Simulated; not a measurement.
# AgAlS2, PBE: a self-consistent calculation at fixed positions

Program: an electronic-structure code (development build), plane waves with its own PAW datasets. The cell is strained, with displaced atoms. It was generated, and needn't be a real material.

## Input

Lengths are in Å, energies in eV and positions fractional. Keys for the starting density, mixing and convergence are left out.

```yaml
crystal:
  lattice:
    - [3.567814, -0.014833, -0.010872]
    - [-1.796753, 2.99931, 0.073421]
    - [-0.021247, 0.153417, 6.721453]
  atoms:
    - { symbol: Ag, position: [0.283218, 0.637929, 0.55073] }
    - { symbol: Al, position: [0.952452, 0.005106, 0.985071] }
    - { symbol: S, position: [0.319617, 0.673739, 0.181262] }
    - { symbol: S, position: [0.69599, 0.317255, 0.823663] }
kpoints:
  mp_grid: { grid: [6, 6, 3], shift: [0.0, 0.0, 0.0] }
magnetization:
  spin_polarized: false
scf:
  occupations: { method: methfessel_paxton, width: 0.0903 }
  lower_state_search: "off"
hamiltonian:
  pseudopotentials: { kind: paw }
  xc: pbe
basis:
  ecutwfc: 420
```

## Result

- Free energy: -9934.0046 eV per cell, -2483.5011 eV per atom (its zero depends on the PAW datasets)
- Energy extrapolated to zero smearing: -9934.0046 eV per cell
- Valence electrons: 34
- k-points at the start of the run: 56
- Spin: not polarised

Electrons near each atom are the smooth valence density's integral over a sphere (radii in Å: Ag 1.40, Al 1.40, S 1.32). The spheres may overlap, only waves up to 11 Å⁻¹ are summed, and the values aren't ionic charges.

| Atom | Electrons |
|---|---|
| Ag 1 | 17.97 |
| Al 2 | 2.73 |
| S 3 | 5.48 |
| S 4 | 5.67 |

Long-wave Fourier components of the smooth valence density, as the integral over the cell of the density times exp(-iG·r), in electrons:

| h k l | d, Å | Re | Im |
|---|---|---|---|
| 0 0 1 | 6.716 | -9.90 | 5.47 |
| 0 0 2 | 3.358 | 7.72 | -7.89 |
| 1 -1 0 | 3.075 | -11.1 | 10.7 |
| 1 0 0 | 3.053 | -4.20 | -12.2 |
| 0 1 0 | 2.990 | -9.98 | 9.48 |
| 1 -1 -1 | 2.826 | 5.73 | -6.29 |
| 1 0 1 | 2.798 | 1.66 | 10.8 |
| 0 1 1 | 2.779 | 7.68 | -11.0 |
| 1 -1 1 | 2.766 | 5.91 | -11.2 |
| 1 0 -1 | 2.760 | 2.03 | 11.8 |
| 0 1 -1 | 2.686 | 5.87 | -6.25 |
| 1 -1 -2 | 2.301 | -10.1 | 2.83 |
| 0 1 2 | 2.285 | 2.09 | 9.91 |
| 1 0 2 | 2.280 | -8.87 | -6.41 |

This state isn't known to be the ground state.
